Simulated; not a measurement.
# GeBaAg2Se4, a composed functional: a self-consistent calculation at fixed positions

Program: an electronic-structure code (development build), plane waves with its own PAW datasets. The cell is a slab in vacuum. It was generated, and needn't be a real material.

## Input

Lengths are in Å, energies in eV and positions fractional. Keys for the starting density, mixing and convergence are left out.

```yaml
crystal:
  lattice:
    - [6.51872, 0.0, 0.0]
    - [2.797061, 5.756278, 0.0]
    - [0.0, 0.0, 21.61971236]
  atoms:
    - { symbol: Ge, position: [0.725181, 0.737606, 0.51765364] }
    - { symbol: Ba, position: [0.982461, 0.060269, 0.39315972] }
    - { symbol: Ag, position: [0.381526, 0.337921, 0.4798524] }
    - { symbol: Ag, position: [0.090328, 0.123574, 0.57725343] }
    - { symbol: Se, position: [0.767724, 0.108302, 0.52603723] }
    - { symbol: Se, position: [0.920718, 0.573793, 0.44087507] }
    - { symbol: Se, position: [0.346074, 0.753913, 0.52339844] }
    - { symbol: Se, position: [0.890034, 0.527851, 0.60684028] }
kpoints:
  mp_grid: { grid: [3, 3, 1], shift: [0.5, 0.0, 0.0] }
magnetization:
  spin_polarized: false
scf:
  occupations: { method: fermi_dirac }
  lower_state_search: "off"
hamiltonian:
  pseudopotentials: { kind: paw }
  xc: { exchange: slater, correlation: lyp }
efield:
  axis: 3
  dipole_correction: true
  amplitude: -0.115
basis:
  ecutwfc: 420
```

## Result

- Free energy: -46073.6892 eV per cell, -5759.2112 eV per atom (its zero depends on the PAW datasets)
- Energy extrapolated to zero smearing: -46073.6549 eV per cell
- Valence electrons: 126
- k-points at the start of the run: 5
- Spin: not polarised

Electrons near each atom are the smooth valence density's integral over a sphere (radii in Å: Ge 1.40, Ba 1.40, Ag 1.40, Se 1.40). The spheres may overlap, only waves up to 11 Å⁻¹ are summed, and the values aren't ionic charges.

| Atom | Electrons |
|---|---|
| Ge 1 | 13.41 |
| Ba 2 | 7.30 |
| Ag 3 | 17.95 |
| Ag 4 | 18.16 |
| Se 5 | 15.09 |
| Se 6 | 15.27 |
| Se 7 | 14.98 |
| Se 8 | 15.02 |

Long-wave Fourier components of the smooth valence density, as its integral over the cell times exp(-iG·r), in electrons:

| h k l | d, Å | Re | Im |
|---|---|---|---|
| 0 0 1 | 21.620 | -115 | 11.1 |
| 0 0 2 | 10.810 | 87.8 | -18.9 |
| 0 0 3 | 7.207 | -53.9 | 21.1 |
| 1 0 0 | 5.863 | 23.8 | 10.9 |
| 0 1 0 | 5.756 | -6.88 | -2.15 |
| 1 0 1 | 5.659 | -19.3 | -4.23 |
| 1 0 -1 | 5.659 | -15.6 | -14.2 |
| 0 1 1 | 5.562 | 6.65 | 1.61 |
| 0 1 -1 | 5.562 | 4.86 | 0.82 |
| 1 1 0 | 5.474 | -9.78 | -10.2 |
| 0 0 4 | 5.405 | 24.7 | -17.7 |
| 1 1 1 | 5.307 | 20.5 | 4.29 |
| 1 1 -1 | 5.307 | -4.31 | 8.78 |
| 1 0 2 | 5.154 | 3.80 | -3.00 |

This state isn't known to be the ground state.
